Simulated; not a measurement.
# YP, a composed functional: a self-consistent calculation at fixed positions

Program: an electronic-structure code (development build), plane waves with its own PAW datasets. The cell matches entry 1538593 of the Crystallography Open Database, at 1.010 times its volume per atom.

## Input

Lengths are in Å, energies in eV and positions fractional. Keys for the starting density, mixing and convergence are left out.

```yaml
crystal:
  lattice:
    - [0.0, 2.835553, 2.835553]
    - [2.835553, 0.0, 2.835553]
    - [2.835553, 2.835553, 0.0]
  atoms:
    - { symbol: "Y", position: [0.5, 0.5, 0.5] }
    - { symbol: P, position: [0.0, 0.0, 0.0] }
kpoints:
  mp_grid: { grid: [3, 3, 3], shift: [0, 0, 0] }
magnetization:
  spin_polarized: false
scf:
  occupations: { method: fermi_dirac }
hamiltonian:
  pseudopotentials: { kind: paw }
  xc: { preset: r2scan0, exx: 0.324 }
basis:
  ecutwfc: 500
```

## Result

The hybrid ran on the mesh above. Its free energy and density were then corrected to a 6×6×6 mesh, by adding the change that an r2SCAN run showed between the two meshes.

- Free energy: -4621.9837 eV per cell, -2310.9918 eV per atom (its zero depends on the PAW datasets)
- Valence electrons: 16
- k-points at the start of the run: 4
- Spin: not polarised

Electrons near each atom are the smooth valence density's integral over a sphere (radii in Å: Y 1.40, P 1.39). The spheres may overlap, only waves up to 11 Å⁻¹ are summed, and the values aren't ionic charges.

| Atom | Electrons |
|---|---|
| Y 1 | 8.77 |
| P 2 | 4.75 |

Long-wave Fourier components of the smooth valence density, as the integral over the cell of the density times exp(-iG·r), in electrons:

| h k l | d, Å | Re | Im |
|---|---|---|---|
| 0 0 1 | 3.274 | -3.43 | 0.00 |
| 0 1 0 | 3.274 | -3.43 | 0.00 |
| 1 0 0 | 3.274 | -3.43 | 0.00 |
| 1 1 1 | 3.274 | -3.43 | 0.00 |
| 0 1 1 | 2.836 | 6.52 | 0.00 |
| 1 0 1 | 2.836 | 6.52 | 0.00 |
| 1 1 0 | 2.836 | 6.52 | 0.00 |
| 0 1 -1 | 2.005 | 3.11 | 0.00 |
| 1 0 -1 | 2.005 | 3.11 | 0.00 |
| 1 1 2 | 2.005 | 3.11 | 0.00 |
| 1 2 1 | 2.005 | 3.11 | 0.00 |
| 1 -1 0 | 2.005 | 3.11 | 0.00 |
| 2 1 1 | 2.005 | 3.11 | 0.00 |
| 0 1 2 | 1.710 | -2.10 | 0.00 |

This state isn't known to be the ground state.
